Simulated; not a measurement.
# Se8Ga4Cd2, a composed functional: a self-consistent calculation at fixed positions

Program: an electronic-structure code (development build), plane waves with its own PAW datasets. The cell is disordered. It was generated, and needn't be a real material.

## Input

Lengths are in Å, energies in eV and positions fractional. Keys for the starting density, mixing and convergence are left out.

```yaml
crystal:
  lattice:
    - [7.668771, 1.461396, 0.192323]
    - [-0.393352, 7.275109, 1.371122]
    - [-1.417544, 1.499229, 6.684395]
  atoms:
    - { symbol: Se, position: [0.522149, 0.629836, 0.046264] }
    - { symbol: Se, position: [0.409398, 0.849777, 0.357716] }
    - { symbol: Se, position: [0.488016, 0.418779, 0.579717] }
    - { symbol: Se, position: [0.836276, 0.62448, 0.863722] }
    - { symbol: Se, position: [0.29906, 0.334644, 0.088128] }
    - { symbol: Se, position: [0.049544, 0.047713, 0.309047] }
    - { symbol: Se, position: [0.143079, 0.357519, 0.437384] }
    - { symbol: Se, position: [0.052812, 0.833955, 0.035644] }
    - { symbol: Ga, position: [0.972791, 0.273714, 0.804323] }
    - { symbol: Ga, position: [0.583833, 0.00348, 0.636466] }
    - { symbol: Ga, position: [0.331524, 0.047824, 0.893195] }
    - { symbol: Ga, position: [0.778718, 0.299453, 0.40057] }
    - { symbol: Cd, position: [0.670538, 0.163603, 0.046942] }
    - { symbol: Cd, position: [0.843052, 0.703861, 0.395472] }
kpoints:
  mp_grid: { grid: [3, 3, 3], shift: [0.5, 0.5, 0.0] }
magnetization:
  spin_polarized: false
scf:
  occupations: { method: fermi_dirac }
  lower_state_search: "off"
hamiltonian:
  pseudopotentials: { kind: paw }
  xc: { exchange: r2scan, correlation: pbesol }
basis:
  ecutwfc: 500
```

## Result

- Free energy: -75603.7630 eV per cell, -5400.2688 eV per atom (its zero depends on the PAW datasets)
- Energy extrapolated to zero smearing: -75603.6396 eV per cell
- Valence electrons: 220
- k-points at the start of the run: 14
- Spin: not polarised

Electrons near each atom are the smooth valence density's integral over a sphere (radii in Å: Se 1.40, Ga 1.40, Cd 1.40). The spheres may overlap, only waves up to 11 Å⁻¹ are summed, and the values aren't ionic charges.

| Atom | Electrons |
|---|---|
| Se 1 | 14.74 |
| Se 2 | 14.73 |
| Se 3 | 14.77 |
| Se 4 | 14.76 |
| Se 5 | 14.73 |
| Se 6 | 14.76 |
| Se 7 | 14.75 |
| Se 8 | 14.74 |
| Ga 9 | 11.64 |
| Ga 10 | 11.58 |
| Ga 11 | 11.64 |
| Ga 12 | 11.64 |
| Cd 13 | 18.53 |
| Cd 14 | 18.49 |

Long-wave Fourier components of the smooth valence density, as its integral over the cell times exp(-iG·r), in electrons:

| h k l | d, Å | Re | Im |
|---|---|---|---|
| 1 0 0 | 7.566 | -2.40 | 11.5 |
| 0 1 0 | 6.652 | 2.04 | -14.8 |
| 0 0 1 | 6.277 | 8.31 | -23.2 |
| 0 1 1 | 6.012 | 18.4 | -4.60 |
| 1 1 0 | 5.611 | -11.3 | -7.97 |
| 1 0 -1 | 5.418 | 6.42 | 4.00 |
| 1 -1 -1 | 4.732 | -3.82 | -4.03 |
| 1 1 1 | 4.682 | 13.1 | -8.75 |
| 1 -1 0 | 4.547 | 13.3 | -11.0 |
| 1 0 1 | 4.401 | -13.2 | -14.1 |
| 0 1 -1 | 3.827 | 1.27 | 9.90 |
| 1 1 -1 | 3.816 | 11.8 | 26.4 |
| 2 0 0 | 3.783 | 16.0 | 8.92 |
| 0 2 1 | 3.647 | 2.04 | -18.6 |

This state isn't known to be the ground state.
